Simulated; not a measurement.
# La2S2I2Ag2, PBE: a self-consistent calculation at fixed positions

Program: an electronic-structure code (development build), plane waves with its own PAW datasets. The cell is disordered. It was generated, and needn't be a real material.

## Input

Lengths are in Å, energies in eV and positions fractional. Keys for the starting density, mixing and convergence are left out.

```yaml
crystal:
  lattice:
    - [6.496732, -0.964084, 0.309563]
    - [-1.318615, 5.635804, -0.204933]
    - [0.894726, 0.207156, 6.880555]
  atoms:
    - { symbol: La, position: [0.501114, 0.095388, 0.827437] }
    - { symbol: La, position: [0.738677, 0.658565, 0.530743] }
    - { symbol: S, position: [0.201909, 0.086396, 0.521225] }
    - { symbol: S, position: [0.378349, 0.795374, 0.371884] }
    - { symbol: I, position: [0.933353, 0.220108, 0.331907] }
    - { symbol: I, position: [0.713724, 0.804568, 0.076473] }
    - { symbol: Ag, position: [0.092111, 0.675736, 0.108841] }
    - { symbol: Ag, position: [0.114817, 0.476216, 0.704266] }
kpoints:
  mp_grid: { grid: [3, 4, 3], shift: [0.5, 0.0, 0.5] }
magnetization:
  spin_polarized: false
scf:
  occupations: { method: fermi_dirac }
  lower_state_search: "off"
hamiltonian:
  pseudopotentials: { kind: paw }
  xc: pbe
total_charge: -2
basis:
  ecutwfc: 420
```

## Result

- Free energy: -44492.6477 eV per cell, -5561.5810 eV per atom (its zero depends on the PAW datasets)
- Energy extrapolated to zero smearing: -44492.5277 eV per cell
- Valence electrons: 108
- k-points at the start of the run: 19
- Spin: not polarised

Electrons near each atom are the smooth valence density's integral over a sphere (radii in Å: La 1.40, S 1.32, I 1.40, Ag 1.40). The spheres may overlap, only waves up to 11 Å⁻¹ are summed, and the values aren't ionic charges.

| Atom | Electrons |
|---|---|
| La 1 | 8.27 |
| La 2 | 8.31 |
| S 3 | 5.32 |
| S 4 | 5.30 |
| I 5 | 15.25 |
| I 6 | 15.23 |
| Ag 7 | 18.09 |
| Ag 8 | 18.01 |

Long-wave Fourier components of the smooth valence density, as its integral over the cell times exp(-iG·r), in electrons:

| h k l | d, Å | Re | Im |
|---|---|---|---|
| 0 0 1 | 6.838 | 1.32 | -7.99 |
| 1 0 0 | 6.023 | 26.3 | -0.27 |
| 0 1 0 | 5.380 | -8.98 | 16.1 |
| 1 -1 0 | 5.041 | -16.4 | 17.0 |
| 1 0 1 | 4.953 | 8.89 | -5.69 |
| 1 -1 1 | 4.297 | -1.44 | -10.8 |
| 0 1 1 | 4.291 | 13.8 | 10.1 |
| 1 0 -1 | 4.183 | -15.0 | 13.6 |
| 0 1 -1 | 4.168 | -7.46 | 31.4 |
| 1 -1 -1 | 3.855 | -7.25 | -2.60 |
| 1 1 0 | 3.432 | -22.0 | 6.98 |
| 0 0 2 | 3.419 | -3.54 | -15.8 |
| 1 1 1 | 3.220 | -15.3 | 5.05 |
| 1 0 2 | 3.215 | -13.5 | -0.73 |

This state isn't known to be the ground state.
